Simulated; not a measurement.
# Sr2Cu3Se2O, LDA with spin-orbit coupling: a self-consistent calculation at fixed positions

Program: an electronic-structure code (development build), plane waves with its own PAW datasets. The cell is a crystal's, with a point defect. It was generated, and needn't be a real material.

## Input

Lengths are in Å, energies in eV and positions fractional. Keys for the starting density, mixing and convergence are left out.

```yaml
crystal:
  lattice:
    - [0.034496, 3.99232, 0.00359]
    - [4.088563, 0.034496, 0.016226]
    - [2.023825, 2.005066, -9.44828]
  atoms:
    - { symbol: Sr, position: [0.588974, 0.587936, 0.809069] }
    - { symbol: Sr, position: [0.408204, 0.424767, 0.183961] }
    - { symbol: Cu, position: [0.019626, 0.006826, 0.9994], spin: 1, spin_axis: [0.20508, 0.20318, -0.95742] }
    - { symbol: Se, position: [0.173724, 0.172657, 0.656531] }
    - { symbol: Se, position: [0.822178, 0.827099, 0.345227] }
    - { symbol: Cu, position: [0.224332, 0.745729, 0.499695], spin: 1, spin_axis: [0.20508, 0.20318, -0.95742] }
    - { symbol: Cu, position: [0.74573, 0.265123, 0.501981], spin: 1, spin_axis: [0.20508, 0.20318, -0.95742] }
    - { symbol: O, position: [0.005331, 0.520014, 0.004839] }
kpoints:
  mp_grid: { grid: [5, 5, 2], shift: [0.0, 0.0, 0.0] }
magnetization:
  noncollinear: true
  spin_orbit: true
scf:
  occupations: { method: fermi_dirac }
hamiltonian:
  pseudopotentials: { kind: paw_fr }
  xc: lda
basis:
  ecutwfc: 420
```

## Result

- Free energy: -37885.6005 eV per cell, -4735.7001 eV per atom (its zero depends on the PAW datasets)
- Energy extrapolated to zero smearing: -37885.5615 eV per cell
- Valence electrons: 115
- k-points at the start of the run: 50
- Spin: spinor wavefunctions, with every site's spin moment under 0.01 μB

Electrons near each atom are the smooth valence density's integral over a sphere (radii in Å: Sr 1.40, Cu 1.40, Se 1.40, O 0.95). The spheres may overlap, only waves up to 11 Å⁻¹ are summed, and the values aren't ionic charges.

| Atom | Electrons |
|---|---|
| Sr 1 | 8.05 |
| Sr 2 | 8.06 |
| Cu 3 | 18.46 |
| Se 4 | 15.17 |
| Se 5 | 15.17 |
| Cu 6 | 18.57 |
| Cu 7 | 18.57 |
| O 8 | 5.56 |

Long-wave Fourier components of the smooth valence density, as its integral over the cell times exp(-iG·r), in electrons:

| h k l | d, Å | Re | Im |
|---|---|---|---|
| 0 0 1 | 9.458 | -22.7 | 0.32 |
| 0 0 2 | 4.729 | 36.2 | -0.88 |
| 0 1 0 | 4.002 | 10.3 | 0.45 |
| 0 1 1 | 3.989 | 15.8 | 0.20 |
| 1 0 0 | 3.907 | 24.3 | -1.90 |
| 1 0 1 | 3.905 | 21.1 | -2.68 |
| 0 1 -1 | 3.443 | -10.0 | -0.56 |
| 0 1 2 | 3.418 | -12.3 | 0.72 |
| 1 0 -1 | 3.375 | -3.30 | -2.60 |
| 1 0 2 | 3.370 | 1.34 | -1.94 |
| 0 0 3 | 3.153 | 2.71 | -0.74 |
| 1 1 1 | 2.881 | 11.4 | -2.96 |
| 1 -1 0 | 2.832 | 11.2 | -4.52 |
| 0 1 -2 | 2.788 | 29.9 | -0.94 |

This state isn't known to be the ground state.
